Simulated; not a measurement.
# K2As2Sn2, PBE: a self-consistent calculation at fixed positions

Program: an electronic-structure code (development build), plane waves with its own PAW datasets. The cell is strained, with displaced atoms. It was generated, and needn't be a real material.

## Input

Lengths are in Å, energies in eV and positions fractional. Keys for the starting density, mixing and convergence are left out.

```yaml
crystal:
  lattice:
    - [4.100007, -0.004435, -4.7e-05]
    - [-2.053845, 3.55271, -0.011481]
    - [-0.000146, -0.041585, 12.816859]
  atoms:
    - { symbol: K, position: [0.328404, 0.673297, 0.993679] }
    - { symbol: K, position: [0.682685, 0.365959, 0.492587] }
    - { symbol: As, position: [0.348287, 0.671301, 0.680181] }
    - { symbol: As, position: [0.648622, 0.343161, 0.16798] }
    - { symbol: Sn, position: [0.016258, 0.010728, 0.279605] }
    - { symbol: Sn, position: [0.011974, 0.003434, 0.774439] }
kpoints:
  mp_grid: { grid: [5, 5, 2], shift: [0.5, 0.0, 0.0] }
magnetization:
  spin_polarized: false
scf:
  occupations: { method: fermi_dirac }
  lower_state_search: "off"
hamiltonian:
  pseudopotentials: { kind: paw }
  xc: pbe
basis:
  ecutwfc: 420
```

## Result

- Free energy: -24838.5237 eV per cell, -4139.7540 eV per atom (its zero depends on the PAW datasets)
- Energy extrapolated to zero smearing: -24838.5225 eV per cell
- Valence electrons: 76
- k-points at the start of the run: 26
- Spin: not polarised

Electrons near each atom are the smooth valence density's integral over a sphere (radii in Å: K 1.40, As 1.40, Sn 1.40). The spheres may overlap, only waves up to 11 Å⁻¹ are summed, and the values aren't ionic charges.

| Atom | Electrons |
|---|---|
| K 1 | 7.86 |
| K 2 | 7.85 |
| As 3 | 14.12 |
| As 4 | 14.03 |
| Sn 5 | 12.20 |
| Sn 6 | 12.29 |

Long-wave Fourier components of the smooth valence density, as the integral over the cell of the density times exp(-iG·r), in electrons:

| h k l | d, Å | Re | Im |
|---|---|---|---|
| 0 0 1 | 12.817 | 0.58 | 0.52 |
| 0 0 2 | 6.408 | -23.5 | -12.7 |
| 0 0 3 | 4.272 | 0.48 | -3.33 |
| 1 -1 0 | 3.554 | 4.30 | -1.75 |
| 0 1 0 | 3.550 | 0.64 | 0.52 |
| 1 0 0 | 3.547 | 0.36 | -1.61 |
| 1 -1 1 | 3.428 | -19.1 | -0.61 |
| 0 1 -1 | 3.427 | 17.6 | -0.07 |
| 1 -1 -1 | 3.422 | 17.2 | 1.59 |
| 1 0 -1 | 3.422 | -17.1 | -1.86 |
| 1 0 1 | 3.416 | 14.9 | -1.84 |
| 0 1 1 | 3.416 | -17.4 | 1.34 |
| 0 0 4 | 3.204 | 16.6 | 10.5 |
| 0 1 -2 | 3.114 | -15.5 | -13.9 |

This state isn't known to be the ground state.
